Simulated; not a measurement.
# Eu2Ir2In8, LDA: a self-consistent calculation at fixed positions

Program: an electronic-structure code (development build), plane waves with its own PAW datasets. The cell matches entry 7032181 of the Crystallography Open Database, at 0.980 times its volume per atom.

## Input

Lengths are in Å, energies in eV and positions fractional. Keys for the starting density, mixing and convergence are left out.

```yaml
crystal:
  lattice:
    - [2.2657761, 8.47275795, 0.0]
    - [2.2657761, -8.47275795, 0.0]
    - [0.0, 0.0, -7.25699988]
  atoms:
    - { symbol: Eu, position: [0.3748, 0.6252, 0.75] }
    - { symbol: Eu, position: [0.6252, 0.3748, 0.25] }
    - { symbol: Ir, position: [0.71906, 0.28094, 0.75] }
    - { symbol: Ir, position: [0.28094, 0.71906, 0.25] }
    - { symbol: In, position: [0.18587, 0.81413, 0.9552] }
    - { symbol: In, position: [0.81413, 0.18587, 0.4552] }
    - { symbol: In, position: [0.81413, 0.18587, 0.0448] }
    - { symbol: In, position: [0.18587, 0.81413, 0.5448] }
    - { symbol: In, position: [0.56541, 0.43459, 0.75] }
    - { symbol: In, position: [0.43459, 0.56541, 0.25] }
    - { symbol: In, position: [0.0, 0.0, 0.0] }
    - { symbol: In, position: [0.0, 0.0, 0.5] }
kpoints:
  mp_grid: { grid: [4, 4, 3], shift: [0.5, 0.5, 0.0] }
magnetization:
  spin_polarized: false
scf:
  occupations: { method: cold, width: 0.0134 }
  lower_state_search: "off"
hamiltonian:
  pseudopotentials: { kind: paw }
  xc: lda
basis:
  ecutwfc: 420
```

## Result

- Free energy: -84106.6270 eV per cell, -7008.8856 eV per atom (its zero depends on the PAW datasets)
- Energy extrapolated to zero smearing: -84106.6263 eV per cell
- Valence electrons: 172
- k-points at the start of the run: 12
- Spin: not polarised

Electrons near each atom are the smooth valence density's integral over a sphere (radii in Å: Eu 1.40, Ir 1.40, In 1.40). The spheres may overlap, only waves up to 11 Å⁻¹ are summed, and the values aren't ionic charges.

| Atom | Electrons |
|---|---|
| Eu 1 | 14.72 |
| Eu 2 | 14.72 |
| Ir 3 | 16.05 |
| Ir 4 | 16.05 |
| In 5 | 11.65 |
| In 6 | 11.65 |
| In 7 | 11.65 |
| In 8 | 11.65 |
| In 9 | 11.57 |
| In 10 | 11.57 |
| In 11 | 11.47 |
| In 12 | 11.47 |

Long-wave Fourier components of the smooth valence density, as its integral over the cell times exp(-iG·r), in electrons:

| h k l | d, Å | Re | Im |
|---|---|---|---|
| 1 -1 0 | 8.473 | -22.4 | 0.00 |
| 1 -1 1 | 5.512 | 7.63 | 0.00 |
| 1 -1 -1 | 5.512 | -7.63 | 0.00 |
| 0 1 0 | 4.378 | -5.75 | 0.00 |
| 1 0 0 | 4.378 | -5.75 | 0.00 |
| 2 -2 0 | 4.236 | 10.2 | 0.00 |
| 0 1 1 | 3.748 | 5.53 | 0.00 |
| 0 1 -1 | 3.748 | -5.53 | 0.00 |
| 1 0 1 | 3.748 | -5.53 | 0.00 |
| 1 0 -1 | 3.748 | 5.53 | 0.00 |
| 2 -2 1 | 3.659 | -8.69 | 0.00 |
| 2 -2 -1 | 3.659 | 8.69 | 0.00 |
| 0 0 2 | 3.628 | -16.2 | 0.00 |
| 1 -2 0 | 3.535 | 7.42 | 0.00 |

This state isn't known to be the ground state.
